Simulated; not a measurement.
# NCu2, PBEsol with spin-orbit coupling: a self-consistent calculation at fixed positions

Program: an electronic-structure code (development build), plane waves with its own PAW datasets. The cell is a known structure type with other elements put in, at an estimated volume. It was generated, and needn't be a real material.

## Input

Lengths are in Å, energies in eV and positions fractional. Keys for the starting density, mixing and convergence are left out.

```yaml
crystal:
  lattice:
    - [0.0, 2.45646522, 2.45646522]
    - [2.45646522, 0.0, 2.45646522]
    - [2.45646522, 2.45646522, 0.0]
  atoms:
    - { symbol: "N", position: [0.0, 0.0, 0.0] }
    - { symbol: Cu, position: [0.25, 0.25, 0.25], spin: 1, spin_axis: [0.70711, 0.70711, 0.0] }
    - { symbol: Cu, position: [0.75, 0.75, 0.75], spin: 1, spin_axis: [0.70711, 0.70711, 0.0] }
kpoints:
  mp_grid: { grid: [6, 6, 6], shift: [0.0, 0.0, 0.0] }
magnetization:
  noncollinear: true
  spin_orbit: true
scf:
  occupations: { method: fermi_dirac }
hamiltonian:
  pseudopotentials: { kind: paw_fr }
  xc: pbesol
basis:
  ecutwfc: 420
```

## Result

- Free energy: -13554.5544 eV per cell, -4518.1848 eV per atom (its zero depends on the PAW datasets)
- Energy extrapolated to zero smearing: -13554.5194 eV per cell
- Valence electrons: 43
- k-points at the start of the run: 46
- Spin: spinor wavefunctions, with every site's spin moment under 0.01 μB

Electrons near each atom are the smooth valence density's integral over a sphere (radii in Å: N 1.02, Cu 1.40). The spheres may overlap, only waves up to 11 Å⁻¹ are summed, and the values aren't ionic charges.

| Atom | Electrons |
|---|---|
| N 1 | 4.75 |
| Cu 2 | 19.09 |
| Cu 3 | 19.09 |

Long-wave Fourier components of the smooth valence density, as its integral over the cell times exp(-iG·r), in electrons:

| h k l | d, Å | Re | Im |
|---|---|---|---|
| 0 1 0 | 2.837 | 3.16 | 0.00 |
| 1 0 0 | 2.837 | 3.16 | 0.00 |
| 1 1 1 | 2.837 | 3.16 | 0.00 |
| 0 0 1 | 2.837 | 3.16 | 0.00 |
| 0 1 1 | 2.457 | -23.5 | 0.00 |
| 1 0 1 | 2.457 | -23.5 | 0.00 |
| 1 1 0 | 2.457 | -23.5 | 0.00 |
| 1 -1 0 | 1.737 | 21.6 | 0.00 |
| 1 2 1 | 1.737 | 21.6 | 0.00 |
| 2 1 1 | 1.737 | 21.6 | 0.00 |
| 0 1 -1 | 1.737 | 21.6 | 0.00 |
| 1 0 -1 | 1.737 | 21.6 | 0.00 |
| 1 1 2 | 1.737 | 21.6 | 0.00 |
| 0 2 1 | 1.481 | 0.94 | 0.00 |

This state isn't known to be the ground state.
